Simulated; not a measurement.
# N, a composed functional: a self-consistent calculation at fixed positions

Program: an electronic-structure code (development build), plane waves with its own PAW datasets. The system is an isolated atom, molecule or cluster in a periodic box.

## Input

Lengths are in Å, energies in eV and positions fractional. Keys for the starting density, mixing and convergence are left out.

```yaml
crystal:
  lattice:
    - [8.880994, 0.0, 0.0]
    - [0.0, 8.397326, 0.0]
    - [0.0, 0.0, 8.692468]
  atoms:
    - { symbol: "N", position: [0.5, 0.5, 0.5], spin: 3.0 }
kpoints:
  mp_grid: { grid: [1, 1, 1], shift: [0.0, 0.0, 0.0] }
magnetization:
  spin_polarized: true
scf:
  occupations: { method: fermi_dirac }
hamiltonian:
  pseudopotentials: { kind: paw }
  xc:
    exchange: { pbe: { weight: 1.0, kappa: 1.196, mu: 0.1988 } }
    correlation: pbe
basis:
  ecutwfc: 420
```

## Result

- Free energy: -378.5872 eV per cell, -378.5872 eV per atom (its zero depends on the PAW datasets)
- Energy extrapolated to zero smearing: -378.5872 eV per cell
- Valence electrons: 5
- k-points at the start of the run: 1
- Spin: collinear
- Total spin moment of the cell: about 3.0 μB

Electrons near each atom are the smooth valence density's integral over a sphere (radii in Å: N 1.02). The spheres may overlap, only waves up to 11 Å⁻¹ are summed, and the values aren't ionic charges. The spin moments are the program's own, from other spheres that don't overlap.

| Atom | Electrons | Spin moment, μB |
|---|---|---|
| N 1 | 4.03 | 3.00 |

Long-wave Fourier components of the smooth valence density, as its integral over the cell times exp(-iG·r), in electrons:

| h k l | d, Å | Re | Im |
|---|---|---|---|
| 1 0 0 | 8.881 | -4.72 | 0.00 |
| 0 0 1 | 8.693 | -4.71 | 0.00 |
| 0 1 0 | 8.397 | -4.69 | 0.00 |
| 1 0 1 | 6.212 | 4.45 | 0.00 |
| 1 0 -1 | 6.212 | 4.45 | 0.00 |
| 1 1 0 | 6.102 | 4.44 | 0.00 |
| 1 -1 0 | 6.102 | 4.44 | 0.00 |
| 0 1 1 | 6.040 | 4.43 | 0.00 |
| 0 1 -1 | 6.040 | 4.43 | 0.00 |
| 1 1 1 | 4.994 | -4.19 | 0.00 |
| 1 1 -1 | 4.994 | -4.19 | 0.00 |
| 1 -1 1 | 4.994 | -4.19 | 0.00 |
| 1 -1 -1 | 4.994 | -4.19 | 0.00 |
| 2 0 0 | 4.441 | 4.01 | 0.00 |

This state isn't known to be the ground state.
